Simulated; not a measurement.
# La2B2Al4Ru4, r2SCAN: a self-consistent calculation at fixed positions

Program: an electronic-structure code (development build), plane waves with its own PAW datasets. The cell is strained, with displaced atoms. It was generated, and needn't be a real material.

## Input

Lengths are in Å, energies in eV and positions fractional. Keys for the starting density, mixing and convergence are left out.

```yaml
crystal:
  lattice:
    - [4.218489, -0.045833, -5.661607]
    - [-0.052258, 4.245806, -0.004779]
    - [4.264619, -0.058683, 5.695916]
  atoms:
    - { symbol: La, position: [0.247018, 0.036758, 0.763695] }
    - { symbol: La, position: [0.746504, 0.003481, 0.23125] }
    - { symbol: B, position: [0.986435, 0.015564, 0.000653] }
    - { symbol: B, position: [0.501103, 0.977077, 0.503659] }
    - { symbol: Al, position: [0.125903, 0.465232, 0.3859] }
    - { symbol: Al, position: [0.629374, 0.504168, 0.880042] }
    - { symbol: Al, position: [0.381485, 0.506159, 0.104383] }
    - { symbol: Al, position: [0.861092, 0.475118, 0.619352] }
    - { symbol: Ru, position: [0.978645, 0.441148, 0.976846] }
    - { symbol: Ru, position: [0.488303, 0.476334, 0.488374] }
    - { symbol: Ru, position: [0.251169, 0.974955, 0.253227] }
    - { symbol: Ru, position: [0.737499, 0.98832, 0.760052] }
kpoints:
  mp_grid: { grid: [3, 4, 3], shift: [0.0, 0.5, 0.0] }
magnetization:
  spin_polarized: false
scf:
  occupations: { method: fermi_dirac }
  lower_state_search: "off"
hamiltonian:
  pseudopotentials: { kind: paw }
  xc: r2scan
basis:
  ecutwfc: 500
```

## Result

- Free energy: -38573.4725 eV per cell, -3214.4560 eV per atom (its zero depends on the PAW datasets)
- Energy extrapolated to zero smearing: -38573.4000 eV per cell
- Valence electrons: 104
- k-points at the start of the run: 18
- Spin: not polarised

Electrons near each atom are the smooth valence density's integral over a sphere (radii in Å: La 1.40, B 1.15, Al 1.40, Ru 1.40). The spheres may overlap, only waves up to 11 Å⁻¹ are summed, and the values aren't ionic charges.

| Atom | Electrons |
|---|---|
| La 1 | 8.21 |
| La 2 | 8.22 |
| B 3 | 3.39 |
| B 4 | 3.05 |
| Al 5 | 2.30 |
| Al 6 | 2.57 |
| Al 7 | 2.28 |
| Al 8 | 2.38 |
| Ru 9 | 15.65 |
| Ru 10 | 15.43 |
| Ru 11 | 15.34 |
| Ru 12 | 15.56 |

Long-wave Fourier components of the smooth valence density, as its integral over the cell times exp(-iG·r), in electrons:

| h k l | d, Å | Re | Im |
|---|---|---|---|
| 0 0 1 | 6.822 | 2.40 | 1.31 |
| 1 0 0 | 6.769 | -1.56 | 1.30 |
| 1 0 -1 | 5.679 | 43.7 | 2.21 |
| 0 1 0 | 4.245 | 11.9 | -5.44 |
| 1 0 1 | 4.240 | 10.6 | 5.86 |
| 0 1 -1 | 3.639 | -0.24 | -1.75 |
| 1 -1 0 | 3.626 | -0.43 | 2.91 |
| 0 1 1 | 3.571 | 4.67 | -3.40 |
| 1 1 0 | 3.567 | 0.13 | -3.54 |
| 1 0 -2 | 3.467 | -0.37 | -0.82 |
| 2 0 -1 | 3.447 | -3.20 | 0.78 |
| 0 0 2 | 3.411 | -6.28 | 6.18 |
| 1 1 -1 | 3.403 | -5.78 | 0.18 |
| 1 -1 -1 | 3.397 | -5.31 | 3.67 |

This state isn't known to be the ground state.
